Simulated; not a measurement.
# CAlH5, HSE06: a self-consistent calculation at fixed positions

Program: an electronic-structure code (development build), plane waves with its own PAW datasets. The system is an isolated atom, molecule or cluster in a periodic box.

## Input

Lengths are in Å, energies in eV and positions fractional. Keys for the starting density, mixing and convergence are left out.

```yaml
crystal:
  lattice:
    - [11.273619, 0.0, 0.0]
    - [0.0, 10.296708, 0.0]
    - [0.0, 0.0, 10.392392]
  atoms:
    - { symbol: C, position: [0.416420432, 0.557472119, 0.546554165] }
    - { symbol: Al, position: [0.542252483, 0.441891016, 0.486745958] }
    - { symbol: H, position: [0.40038853, 0.630766669, 0.467636265] }
    - { symbol: H, position: [0.438629913, 0.606380686, 0.634166215] }
    - { symbol: H, position: [0.337237569, 0.504073434, 0.554183132] }
    - { symbol: H, position: [0.530210379, 0.369233331, 0.365833785] }
    - { symbol: H, position: [0.662762431, 0.438940297, 0.558955276] }
kpoints:
  mp_grid: { grid: [1, 1, 1], shift: [0, 0, 0] }
magnetization:
  spin_polarized: false
scf:
  occupations: { method: fixed }
hamiltonian:
  pseudopotentials: { kind: paw }
  xc: hse06
basis:
  ecutwfc: 420
```

## Result

- Free energy: -867.8510 eV per cell, -123.9787 eV per atom (its zero depends on the PAW datasets)
- Valence electrons: 12
- k-points at the start of the run: 1
- Spin: not polarised

Electrons near each atom are the smooth valence density's integral over a sphere (radii in Å: C 1.06, Al 1.40, H 0.66). The spheres may overlap, only waves up to 11 Å⁻¹ are summed, and the values aren't ionic charges.

| Atom | Electrons |
|---|---|
| C 1 | 4.51 |
| Al 2 | 2.57 |
| H 3 | 0.82 |
| H 4 | 0.89 |
| H 5 | 0.92 |
| H 6 | 0.74 |
| H 7 | 0.70 |

Long-wave Fourier components of the smooth valence density, as its integral over the cell times exp(-iG·r), in electrons:

| h k l | d, Å | Re | Im |
|---|---|---|---|
| 1 0 0 | 11.274 | -9.50 | -1.94 |
| 0 0 1 | 10.392 | -10.3 | 1.36 |
| 0 1 0 | 10.297 | -9.98 | 0.66 |
| 1 0 1 | 7.641 | 8.88 | 0.96 |
| 1 0 -1 | 7.641 | 7.29 | 2.62 |
| 1 1 0 | 7.603 | 9.88 | 1.15 |
| 1 -1 0 | 7.603 | 5.80 | 2.28 |
| 0 1 1 | 7.314 | 7.38 | -2.18 |
| 0 1 -1 | 7.314 | 9.91 | 0.67 |
| 1 1 1 | 6.136 | -7.96 | 0.30 |
| 1 1 -1 | 6.136 | -9.04 | -2.12 |
| 1 -1 1 | 6.136 | -6.84 | -1.58 |
| 1 -1 -1 | 6.136 | -3.09 | -2.89 |
| 2 0 0 | 5.637 | 4.14 | 3.19 |

This state isn't known to be the ground state.
